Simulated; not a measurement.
# EuRuAl4Si2, a composed functional: a self-consistent calculation at fixed positions

Program: an electronic-structure code (development build), plane waves with its own PAW datasets. The cell is a crystal's, with a point defect. It was generated, and needn't be a real material.

## Input

Lengths are in Å, energies in eV and positions fractional. Keys for the starting density, mixing and convergence are left out.

```yaml
crystal:
  lattice:
    - [4.337117, -0.008964, 0.186956]
    - [-0.008964, 4.038684, -0.008289]
    - [0.371092, -0.016453, 7.835707]
  atoms:
    - { symbol: Eu, position: [0.003086, 0.001705, 0.499471] }
    - { symbol: Ru, position: [0.983707, 0.003198, 0.015] }
    - { symbol: Al, position: [0.006045, 0.511967, 0.164607] }
    - { symbol: Al, position: [0.493467, 0.00802, 0.167752] }
    - { symbol: Al, position: [0.004186, 0.498151, 0.837023] }
    - { symbol: Al, position: [0.493711, 0.007139, 0.835334] }
    - { symbol: Si, position: [0.492644, 0.496303, 0.362384] }
    - { symbol: Si, position: [0.507389, 0.503771, 0.638029] }
kpoints:
  mp_grid: { grid: [4, 5, 3], shift: [0.5, 0.5, 0.5] }
magnetization:
  spin_polarized: false
scf:
  occupations: { method: fermi_dirac }
  lower_state_search: "off"
hamiltonian:
  pseudopotentials: { kind: paw }
  xc:
    exchange: { pbe: { weight: 1.0, kappa: 1.197, mu: 0.2558 } }
    correlation: lyp
basis:
  ecutwfc: 420
```

## Result

- Free energy: -18186.6788 eV per cell, -2273.3348 eV per atom (its zero depends on the PAW datasets)
- Energy extrapolated to zero smearing: -18186.4923 eV per cell
- Valence electrons: 53
- k-points at the start of the run: 30
- Spin: not polarised

Electrons near each atom are the smooth valence density's integral over a sphere (radii in Å: Eu 1.40, Ru 1.40, Al 1.40, Si 1.40). The spheres may overlap, only waves up to 11 Å⁻¹ are summed, and the values aren't ionic charges.

| Atom | Electrons |
|---|---|
| Eu 1 | 14.84 |
| Ru 2 | 15.77 |
| Al 3 | 2.58 |
| Al 4 | 2.48 |
| Al 5 | 2.40 |
| Al 6 | 2.33 |
| Si 7 | 3.73 |
| Si 8 | 3.72 |

Long-wave Fourier components of the smooth valence density, as its integral over the cell times exp(-iG·r), in electrons:

| h k l | d, Å | Re | Im |
|---|---|---|---|
| 0 0 1 | 7.812 | -0.03 | -1.50 |
| 1 0 0 | 4.323 | 20.5 | 0.85 |
| 0 1 0 | 4.039 | 20.1 | -0.41 |
| 1 0 1 | 3.936 | 2.64 | 0.20 |
| 0 0 2 | 3.906 | 20.7 | -2.13 |
| 1 0 -1 | 3.646 | 2.45 | 2.44 |
| 0 1 -1 | 3.593 | 2.39 | 1.01 |
| 0 1 1 | 3.582 | 2.34 | -1.25 |
| 1 0 2 | 3.038 | 20.2 | -0.95 |
| 1 -1 0 | 2.957 | 19.2 | 1.00 |
| 1 1 0 | 2.945 | 19.2 | 0.59 |
| 1 -1 1 | 2.827 | -2.07 | 0.28 |
| 0 1 -2 | 2.813 | 18.2 | 1.39 |
| 1 1 1 | 2.811 | -1.86 | 0.17 |

This state isn't known to be the ground state.
